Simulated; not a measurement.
# Ho4In2Ge4, PBE: a self-consistent calculation at fixed positions

Program: an electronic-structure code (development build), plane waves with its own PAW datasets. The cell is strained, with displaced atoms. It was generated, and needn't be a real material.

## Input

Lengths are in Å, energies in eV and positions fractional. Keys for the starting density, mixing and convergence are left out.

```yaml
crystal:
  lattice:
    - [7.148264, 0.159293, -0.089161]
    - [0.159293, 7.154111, 0.22098]
    - [-0.051118, 0.126692, 4.117622]
  atoms:
    - { symbol: Ho, position: [0.203947, 0.679332, 0.531852], spin: 4.0 }
    - { symbol: Ho, position: [0.318747, 0.192248, 0.46388], spin: -4.0 }
    - { symbol: Ho, position: [0.83841, 0.29709, 0.544236], spin: 4.0 }
    - { symbol: Ho, position: [0.693308, 0.791296, 0.4829], spin: -4.0 }
    - { symbol: In, position: [0.029163, 0.970185, 0.991017] }
    - { symbol: In, position: [0.441319, 0.533734, 0.032129] }
    - { symbol: Ge, position: [0.396389, 0.926434, 0.970966] }
    - { symbol: Ge, position: [0.092323, 0.355451, 0.065897] }
    - { symbol: Ge, position: [0.65962, 0.087967, 0.921698] }
    - { symbol: Ge, position: [0.884443, 0.618245, 0.010832] }
kpoints:
  mp_grid: { grid: [3, 3, 5], shift: [0.0, 0.5, 0.5] }
magnetization:
  spin_polarized: true
scf:
  occupations: { method: fermi_dirac }
hamiltonian:
  pseudopotentials: { kind: paw }
  xc: pbe
basis:
  ecutwfc: 420
```

## Result

- Free energy: -73655.8235 eV per cell, -7365.5823 eV per atom (its zero depends on the PAW datasets)
- Energy extrapolated to zero smearing: -73655.6062 eV per cell
- Valence electrons: 166
- k-points at the start of the run: 23
- Spin: collinear
- Total spin moment of the cell: about -0.1 μB

Electrons near each atom are the smooth valence density's integral over a sphere (radii in Å: Ho 1.40, In 1.40, Ge 1.40). The spheres may overlap, only waves up to 11 Å⁻¹ are summed, and the values aren't ionic charges. The spin moments are the program's own, from other spheres that don't overlap.

| Atom | Electrons | Spin moment, μB |
|---|---|---|
| Ho 1 | 19.05 | 3.51 |
| Ho 2 | 19.09 | -3.54 |
| Ho 3 | 19.08 | 3.55 |
| Ho 4 | 19.02 | -3.58 |
| In 5 | 11.65 | -0.01 |
| In 6 | 11.60 | 0.00 |
| Ge 7 | 13.35 | 0.00 |
| Ge 8 | 13.40 | -0.01 |
| Ge 9 | 13.33 | 0.00 |
| Ge 10 | 13.27 | 0.00 |

Long-wave Fourier components of the smooth valence density, as its integral over the cell times exp(-iG·r), in electrons:

| h k l | d, Å | Re | Im |
|---|---|---|---|
| 1 0 0 | 7.141 | 4.71 | -3.25 |
| 0 1 0 | 7.138 | 3.07 | 1.71 |
| 1 1 0 | 5.168 | -18.7 | -2.72 |
| 1 -1 0 | 4.937 | -14.1 | 9.72 |
| 0 0 1 | 4.111 | -1.90 | 3.02 |
| 0 1 1 | 3.663 | 4.08 | 9.82 |
| 1 0 -1 | 3.605 | 10.6 | 1.11 |
| 2 0 0 | 3.571 | -22.1 | 11.0 |
| 0 2 0 | 3.569 | -20.9 | -7.54 |
| 1 0 1 | 3.522 | -4.91 | -1.43 |
| 0 1 -1 | 3.470 | 6.33 | -4.85 |
| 1 -1 -1 | 3.260 | 0.40 | 15.4 |
| 1 1 1 | 3.258 | -2.14 | 11.8 |
| 2 1 0 | 3.253 | 12.1 | -10.7 |

This state isn't known to be the ground state. An open f shell has many self-consistent states, and a run often ends in a higher one.
